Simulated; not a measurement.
# Sb2BaAl2, a composed functional: a self-consistent calculation at fixed positions

Program: an electronic-structure code (development build), plane waves with its own PAW datasets. The cell is a known structure type with other elements put in, at an estimated volume. It was generated, and needn't be a real material.

## Input

Lengths are in Å, energies in eV and positions fractional. Keys for the starting density, mixing and convergence are left out.

```yaml
crystal:
  lattice:
    - [0.0, 4.414052, 0.0]
    - [4.414052, 0.0, 0.0]
    - [2.207026, 2.207026, -7.094705]
  atoms:
    - { symbol: Sb, position: [0.36237, 0.36237, 0.27526] }
    - { symbol: Sb, position: [0.63763, 0.63763, 0.72474] }
    - { symbol: Ba, position: [0.0, 0.0, 0.0] }
    - { symbol: Al, position: [0.75, 0.25, 0.5] }
    - { symbol: Al, position: [0.25, 0.75, 0.5] }
kpoints:
  mp_grid: { grid: [4, 4, 3], shift: [0.5, 0.5, 0.5] }
magnetization:
  spin_polarized: false
scf:
  occupations: { method: fermi_dirac }
  lower_state_search: "off"
hamiltonian:
  pseudopotentials: { kind: paw }
  xc:
    exchange: { pbe: { weight: 1.0, kappa: 1.046, mu: 0.2581 } }
    correlation: pbe
basis:
  ecutwfc: 420
```

## Result

- Free energy: -20128.9147 eV per cell, -4025.7829 eV per atom (its zero depends on the PAW datasets)
- Energy extrapolated to zero smearing: -20128.8407 eV per cell
- Valence electrons: 46
- k-points at the start of the run: 16
- Spin: not polarised

Electrons near each atom are the smooth valence density's integral over a sphere (radii in Å: Sb 1.40, Ba 1.40, Al 1.40). The spheres may overlap, only waves up to 11 Å⁻¹ are summed, and the values aren't ionic charges.

| Atom | Electrons |
|---|---|
| Sb 1 | 13.28 |
| Sb 2 | 13.28 |
| Ba 3 | 7.37 |
| Al 4 | 2.08 |
| Al 5 | 2.08 |

Long-wave Fourier components of the smooth valence density, as its integral over the cell times exp(-iG·r), in electrons:

| h k l | d, Å | Re | Im |
|---|---|---|---|
| 0 0 1 | 7.095 | -0.82 | 0.00 |
| 0 1 0 | 4.215 | -9.10 | 0.00 |
| 0 1 1 | 4.215 | -9.10 | 0.00 |
| 1 0 0 | 4.215 | -9.10 | 0.00 |
| 1 0 1 | 4.215 | -9.10 | 0.00 |
| 0 0 2 | 3.547 | -13.0 | 0.00 |
| 0 1 2 | 3.227 | 19.9 | 0.00 |
| 0 1 -1 | 3.227 | 19.9 | 0.00 |
| 1 0 2 | 3.227 | 19.9 | 0.00 |
| 1 0 -1 | 3.227 | 19.9 | 0.00 |
| 1 1 1 | 3.121 | 20.9 | 0.00 |
| 1 -1 0 | 3.121 | 20.9 | 0.00 |
| 1 1 0 | 2.857 | 1.16 | 0.00 |
| 1 1 2 | 2.857 | 1.16 | 0.00 |

This state isn't known to be the ground state.
